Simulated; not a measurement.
# As4La4Mg2, r2SCAN +U: a self-consistent calculation at fixed positions

Program: an electronic-structure code (development build), plane waves with its own PAW datasets. The cell is a known structure type with other elements put in, at an estimated volume. It was generated, and needn't be a real material.

## Input

Lengths are in Å, energies in eV and positions fractional. Keys for the starting density, mixing and convergence are left out.

```yaml
crystal:
  lattice:
    - [8.38162, 0.0, 0.0]
    - [0.0, 8.38162, 0.0]
    - [0.0, 0.0, 4.193614]
  atoms:
    - { symbol: As, position: [0.3805, 0.8805, 0.0] }
    - { symbol: As, position: [0.1195, 0.3805, 0.0] }
    - { symbol: As, position: [0.6195, 0.1195, 0.0] }
    - { symbol: As, position: [0.8805, 0.6195, 0.0] }
    - { symbol: La, position: [0.17368, 0.67368, 0.5] }
    - { symbol: La, position: [0.32632, 0.17368, 0.5] }
    - { symbol: La, position: [0.82632, 0.32632, 0.5] }
    - { symbol: La, position: [0.67368, 0.82632, 0.5] }
    - { symbol: Mg, position: [0.0, 0.0, 0.0] }
    - { symbol: Mg, position: [0.5, 0.5, 0.0] }
kpoints:
  mp_grid: { grid: [2, 2, 4], shift: [0.5, 0.5, 0.0] }
magnetization:
  spin_polarized: false
scf:
  occupations: { method: methfessel_paxton, width: 0.1898 }
  lower_state_search: "off"
hamiltonian:
  pseudopotentials: { kind: paw }
  xc: r2scan
  hubbard:
    projectors: all-electron-ortho-atomic
    sites: [{ species: La, l: f, u_eff: 7.63 }]
basis:
  ecutwfc: 500
```

## Result

- Free energy: -48379.0864 eV per cell, -4837.9086 eV per atom (its zero depends on the PAW datasets)
- Energy extrapolated to zero smearing: -48379.0866 eV per cell
- Valence electrons: 124
- k-points at the start of the run: 3
- Spin: not polarised

Electrons near each atom are the smooth valence density's integral over a sphere (radii in Å: As 1.40, La 1.40, Mg 1.40). The spheres may overlap, only waves up to 11 Å⁻¹ are summed, and the values aren't ionic charges.

| Atom | Electrons |
|---|---|
| As 1 | 14.05 |
| As 2 | 14.05 |
| As 3 | 14.05 |
| As 4 | 14.05 |
| La 5 | 8.09 |
| La 6 | 8.09 |
| La 7 | 8.09 |
| La 8 | 8.09 |
| Mg 9 | 8.68 |
| Mg 10 | 8.68 |

Eigenvalues of the Hubbard occupation matrices (for one spin):

- La 5 4f: 0.00 0.00 0.00 0.00 0.00 0.01 0.01
- La 6 4f: 0.00 0.00 0.00 0.00 0.00 0.01 0.01
- La 7 4f: 0.00 0.00 0.00 0.00 0.00 0.01 0.01
- La 8 4f: 0.00 0.00 0.00 0.00 0.00 0.01 0.01

Long-wave Fourier components of the smooth valence density, as its integral over the cell times exp(-iG·r), in electrons:

| h k l | d, Å | Re | Im |
|---|---|---|---|
| 1 1 0 | 5.927 | -17.9 | 0.00 |
| 1 -1 0 | 5.927 | -17.9 | 0.00 |
| 0 0 1 | 4.194 | 39.9 | 0.00 |
| 0 2 0 | 4.191 | 5.21 | 0.00 |
| 2 0 0 | 4.191 | 5.21 | 0.00 |
| 1 2 0 | 3.748 | 15.6 | 0.00 |
| 1 -2 0 | 3.748 | -15.6 | 0.00 |
| 2 1 0 | 3.748 | -15.6 | 0.00 |
| 2 -1 0 | 3.748 | 15.6 | 0.00 |
| 1 1 1 | 3.423 | -4.54 | 0.00 |
| 1 1 -1 | 3.423 | -4.54 | 0.00 |
| 1 -1 1 | 3.423 | -4.54 | 0.00 |
| 1 -1 -1 | 3.423 | -4.54 | 0.00 |
| 0 2 1 | 2.964 | 25.2 | 0.00 |

This state isn't known to be the ground state.
